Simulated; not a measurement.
# FeO3Bi, PBE +U: a self-consistent calculation at fixed positions

Program: an electronic-structure code (development build), plane waves with its own PAW datasets. The cell is a known structure type with other elements put in, at an estimated volume. It was generated, and needn't be a real material.

## Input

Lengths are in Å, energies in eV and positions fractional. Keys for the starting density, mixing and convergence are left out.

```yaml
crystal:
  lattice:
    - [4.07579216, 0.0, 0.0]
    - [0.0, 4.07579216, 0.0]
    - [0.0, 0.0, 4.07579216]
  atoms:
    - { symbol: Fe, position: [0.0, 0.0, 0.0], spin: 5.0 }
    - { symbol: O, position: [0.5, 0.0, 0.0] }
    - { symbol: O, position: [0.0, 0.5, 0.0] }
    - { symbol: O, position: [0.0, 0.0, 0.5] }
    - { symbol: Bi, position: [0.5, 0.5, 0.5] }
kpoints:
  mp_grid: { grid: [5, 5, 5], shift: [0.0, 0.0, 0.0] }
magnetization:
  spin_polarized: true
scf:
  occupations: { method: fermi_dirac }
hamiltonian:
  pseudopotentials: { kind: paw }
  xc: pbe
  hubbard:
    projectors: all-electron-ortho-atomic
    sites: [{ species: Fe, l: d, u_eff: 3.05 }]
basis:
  ecutwfc: 420
```

## Result

- Free energy: -18575.0513 eV per cell, -3715.0103 eV per atom (its zero depends on the PAW datasets)
- Energy extrapolated to zero smearing: -18575.0356 eV per cell
- Valence electrons: 49
- k-points at the start of the run: 10
- Spin: collinear
- Total spin moment of the cell: about 4.9 μB

Electrons near each atom are the smooth valence density's integral over a sphere (radii in Å: Fe 1.40, O 0.95, Bi 1.40). The spheres may overlap, only waves up to 11 Å⁻¹ are summed, and the values aren't ionic charges. The spin moments are the program's own, from other spheres that don't overlap.

| Atom | Electrons | Spin moment, μB |
|---|---|---|
| Fe 1 | 15.64 | 3.94 |
| O 2 | 5.59 | 0.20 |
| O 3 | 5.59 | 0.20 |
| O 4 | 5.59 | 0.20 |
| Bi 5 | 12.30 | 0.01 |

Eigenvalues of the Hubbard occupation matrices (spin up; spin down):

- Fe 1 3d: 0.99 0.99 1.00 1.00 1.00; 0.11 0.11 0.11 0.25 0.25

Long-wave Fourier components of the smooth valence density, as its integral over the cell times exp(-iG·r), in electrons:

| h k l | d, Å | Re | Im |
|---|---|---|---|
| 0 0 1 | 4.076 | 7.98 | 0.00 |
| 0 1 0 | 4.076 | 7.98 | 0.00 |
| 1 0 0 | 4.076 | 7.98 | 0.00 |
| 0 1 1 | 2.882 | 13.9 | 0.00 |
| 0 1 -1 | 2.882 | 13.9 | 0.00 |
| 1 0 1 | 2.882 | 13.9 | 0.00 |
| 1 0 -1 | 2.882 | 13.9 | 0.00 |
| 1 1 0 | 2.882 | 13.9 | 0.00 |
| 1 -1 0 | 2.882 | 13.9 | 0.00 |
| 1 1 1 | 2.353 | -7.24 | 0.00 |
| 1 1 -1 | 2.353 | -7.24 | 0.00 |
| 1 -1 1 | 2.353 | -7.24 | 0.00 |
| 1 -1 -1 | 2.353 | -7.24 | 0.00 |
| 0 0 2 | 2.038 | 22.3 | 0.00 |

This state isn't known to be the ground state.
